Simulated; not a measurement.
# Si6P6, a composed functional: a self-consistent calculation at fixed positions

Program: an electronic-structure code (development build), plane waves with its own PAW datasets. The cell is a known structure type with other elements put in, at an estimated volume. It was generated, and needn't be a real material.

## Input

Lengths are in Å, energies in eV and positions fractional. Keys for the starting density, mixing and convergence are left out.

```yaml
crystal:
  lattice:
    - [3.492845, 0.0, 0.0]
    - [1.746423, -3.027216, 0.0]
    - [0.0, 0.0, -17.161106]
  atoms:
    - { symbol: Si, position: [0.8327, 0.3346, 0.142] }
    - { symbol: Si, position: [0.1673, 0.6654, 0.642] }
    - { symbol: Si, position: [0.4993, 0.0014, 0.4759] }
    - { symbol: Si, position: [0.5007, 0.9986, 0.9759] }
    - { symbol: Si, position: [0.1643, 0.6714, 0.30876] }
    - { symbol: Si, position: [0.8357, 0.3286, 0.80876] }
    - { symbol: P, position: [0.504, 0.992, 0.3497] }
    - { symbol: P, position: [0.496, 0.008, 0.8497] }
    - { symbol: P, position: [0.84, 0.32, 0.0183] }
    - { symbol: P, position: [0.16, 0.68, 0.5183] }
    - { symbol: P, position: [0.171, 0.658, 0.1832] }
    - { symbol: P, position: [0.829, 0.342, 0.6832] }
kpoints:
  mp_grid: { grid: [6, 6, 1], shift: [0.0, 0.5, 0.0] }
magnetization:
  spin_polarized: false
scf:
  occupations: { method: fermi_dirac, width: 0.0321 }
  lower_state_search: "off"
hamiltonian:
  pseudopotentials: { kind: paw }
  xc: { exchange: { pbe: 0.64, slater: 0.36 }, correlation: pbe }
total_charge: 2
basis:
  ecutwfc: 420
```

## Result

- Free energy: -8179.4465 eV per cell, -681.6205 eV per atom (its zero depends on the PAW datasets)
- Energy extrapolated to zero smearing: -8179.4383 eV per cell
- Valence electrons: 52
- k-points at the start of the run: 12
- Spin: not polarised

Electrons near each atom are the smooth valence density's integral over a sphere (radii in Å: Si 1.40, P 1.39). The spheres may overlap, only waves up to 11 Å⁻¹ are summed, and the values aren't ionic charges.

| Atom | Electrons |
|---|---|
| Si 1 | 4.13 |
| Si 2 | 4.13 |
| Si 3 | 4.05 |
| Si 4 | 4.05 |
| Si 5 | 4.10 |
| Si 6 | 4.10 |
| P 7 | 5.18 |
| P 8 | 5.18 |
| P 9 | 5.20 |
| P 10 | 5.20 |
| P 11 | 5.19 |
| P 12 | 5.19 |

Long-wave Fourier components of the smooth valence density, as its integral over the cell times exp(-iG·r), in electrons:

| h k l | d, Å | Re | Im |
|---|---|---|---|
| 0 0 2 | 8.581 | -0.04 | -0.24 |
| 0 0 4 | 4.290 | -0.10 | -0.31 |
| 0 1 0 | 3.027 | 0.14 | 0.00 |
| 1 0 0 | 3.026 | 0.08 | 0.00 |
| 1 1 0 | 3.026 | 0.08 | 0.00 |
| 0 1 1 | 2.981 | 2.78 | -3.86 |
| 0 1 -1 | 2.981 | -2.78 | -3.86 |
| 1 0 1 | 2.979 | -2.67 | 3.42 |
| 1 0 -1 | 2.979 | 2.67 | 3.42 |
| 1 1 1 | 2.979 | 2.67 | -3.42 |
| 1 1 -1 | 2.979 | -2.67 | -3.42 |
| 0 0 6 | 2.860 | 11.1 | -1.37 |
| 0 1 2 | 2.855 | 1.43 | 5.49 |
| 0 1 -2 | 2.855 | 1.43 | -5.49 |

This state isn't known to be the ground state.
